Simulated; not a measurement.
# Pt8Yb4, PBE: a self-consistent calculation at fixed positions

Program: an electronic-structure code (development build), plane waves with its own PAW datasets. The cell matches entry 2310949 of the Crystallography Open Database, at 1.024 times its volume per atom.

## Input

Lengths are in Å, energies in eV and positions fractional. Keys for the starting density, mixing and convergence are left out.

```yaml
crystal:
  lattice:
    - [0.0, 7.43877515, 7.43877515]
    - [3.71938757, 0.0, 3.71938757]
    - [3.71938757, 3.71938757, 0.0]
  atoms:
    - { symbol: Pt, position: [0.3125, 0.625, 0.625] }
    - { symbol: Pt, position: [0.8125, 0.625, 0.625] }
    - { symbol: Pt, position: [0.0625, 0.625, 0.625] }
    - { symbol: Pt, position: [0.5625, 0.625, 0.625] }
    - { symbol: Pt, position: [0.3125, 0.625, 0.125] }
    - { symbol: Pt, position: [0.8125, 0.625, 0.125] }
    - { symbol: Pt, position: [0.3125, 0.125, 0.625] }
    - { symbol: Pt, position: [0.8125, 0.125, 0.625] }
    - { symbol: Yb, position: [0.0, 0.0, 0.0] }
    - { symbol: Yb, position: [0.5, 0.0, 0.0] }
    - { symbol: Yb, position: [0.125, 0.25, 0.25] }
    - { symbol: Yb, position: [0.625, 0.25, 0.25] }
kpoints:
  mp_grid: { grid: [2, 4, 4], shift: [0.5, 0.0, 0.0] }
magnetization:
  spin_polarized: true
scf:
  occupations: { method: methfessel_paxton, width: 0.0532 }
hamiltonian:
  pseudopotentials: { kind: paw }
  xc: pbe
basis:
  ecutwfc: 420
```

## Result

- Free energy: -155375.0692 eV per cell, -12947.9224 eV per atom (its zero depends on the PAW datasets)
- Energy extrapolated to zero smearing: -155375.0685 eV per cell
- Valence electrons: 240
- k-points at the start of the run: 16 (the crystal's symmetry wasn't imposed)
- Spin: collinear, with every site's spin moment under 0.01 μB

Electrons near each atom are the smooth valence density's integral over a sphere (radii in Å: Pt 1.40, Yb 1.40). The spheres may overlap, only waves up to 11 Å⁻¹ are summed, and the values aren't ionic charges.

| Atom | Electrons |
|---|---|
| Pt 1 | 17.32 |
| Pt 2 | 17.32 |
| Pt 3 | 17.30 |
| Pt 4 | 17.30 |
| Pt 5 | 17.32 |
| Pt 6 | 17.32 |
| Pt 7 | 17.32 |
| Pt 8 | 17.32 |
| Yb 9 | 22.19 |
| Yb 10 | 22.19 |
| Yb 11 | 22.19 |
| Yb 12 | 22.19 |

Long-wave Fourier components of the smooth valence density, as its integral over the cell times exp(-iG·r), in electrons:

| h k l | d, Å | Re | Im |
|---|---|---|---|
| 2 0 0 | 4.295 | -0.46 | 0.46 |
| 2 1 1 | 4.295 | -0.40 | -0.40 |
| 0 0 1 | 4.295 | -0.40 | 0.40 |
| 0 1 0 | 4.295 | -0.40 | 0.40 |
| 2 0 1 | 3.719 | 0.00 | -0.04 |
| 2 1 0 | 3.719 | 0.00 | -0.04 |
| 0 1 1 | 3.719 | 0.00 | 0.04 |
| 4 1 1 | 2.630 | 60.1 | 0.00 |
| 2 -1 0 | 2.630 | 60.1 | 0.00 |
| 2 0 -1 | 2.630 | 60.1 | 0.00 |
| 0 1 -1 | 2.630 | 60.1 | 0.00 |
| 2 1 2 | 2.630 | 60.1 | 0.00 |
| 2 2 1 | 2.630 | 60.1 | 0.00 |
| 4 0 1 | 2.243 | 48.4 | 48.4 |

This state isn't known to be the ground state.
